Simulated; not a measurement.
# Au2TmIn, PBE: a self-consistent calculation at fixed positions

Program: an electronic-structure code (development build), plane waves with its own PAW datasets. The cell matches entry 1510433 of the Crystallography Open Database, at 1.030 times its volume per atom.

## Input

Lengths are in Å, energies in eV and positions fractional. Keys for the starting density, mixing and convergence are left out.

```yaml
crystal:
  lattice:
    - [0.0, 3.461754, 3.461754]
    - [3.461754, 0.0, 3.461754]
    - [3.461754, 3.461754, 0.0]
  atoms:
    - { symbol: Au, position: [0.25, 0.25, 0.25] }
    - { symbol: Au, position: [0.75, 0.75, 0.75] }
    - { symbol: Tm, position: [0.5, 0.5, 0.5] }
    - { symbol: In, position: [0.0, 0.0, 0.0] }
kpoints:
  mp_grid: { grid: [5, 5, 5], shift: [0.0, 0.0, 0.0] }
magnetization:
  spin_polarized: false
scf:
  occupations: { method: fermi_dirac }
  lower_state_search: "off"
hamiltonian:
  pseudopotentials: { kind: paw }
  xc: pbe
basis:
  ecutwfc: 420
```

## Result

- Free energy: -44810.4906 eV per cell, -11202.6227 eV per atom (its zero depends on the PAW datasets)
- Energy extrapolated to zero smearing: -44810.2863 eV per cell
- Valence electrons: 74
- k-points at the start of the run: 10
- Spin: not polarised

Electrons near each atom are the smooth valence density's integral over a sphere (radii in Å: Au 1.40, Tm 1.40, In 1.40). The spheres may overlap, only waves up to 11 Å⁻¹ are summed, and the values aren't ionic charges.

| Atom | Electrons |
|---|---|
| Au 1 | 17.87 |
| Au 2 | 17.87 |
| Tm 3 | 20.91 |
| In 4 | 11.47 |

Long-wave Fourier components of the smooth valence density, as its integral over the cell times exp(-iG·r), in electrons:

| h k l | d, Å | Re | Im |
|---|---|---|---|
| 1 1 1 | 3.997 | -8.82 | 0.00 |
| 0 0 1 | 3.997 | -8.82 | 0.00 |
| 0 1 0 | 3.997 | -8.82 | 0.00 |
| 1 0 0 | 3.997 | -8.82 | 0.00 |
| 0 1 1 | 3.462 | -0.79 | 0.00 |
| 1 0 1 | 3.462 | -0.79 | 0.00 |
| 1 1 0 | 3.462 | -0.79 | 0.00 |
| 0 1 -1 | 2.448 | 38.8 | 0.00 |
| 1 0 -1 | 2.448 | 38.8 | 0.00 |
| 1 1 2 | 2.448 | 38.8 | 0.00 |
| 1 2 1 | 2.448 | 38.8 | 0.00 |
| 1 -1 0 | 2.448 | 38.8 | 0.00 |
| 2 1 1 | 2.448 | 38.8 | 0.00 |
| 0 1 2 | 2.087 | -7.10 | 0.00 |

This state isn't known to be the ground state.
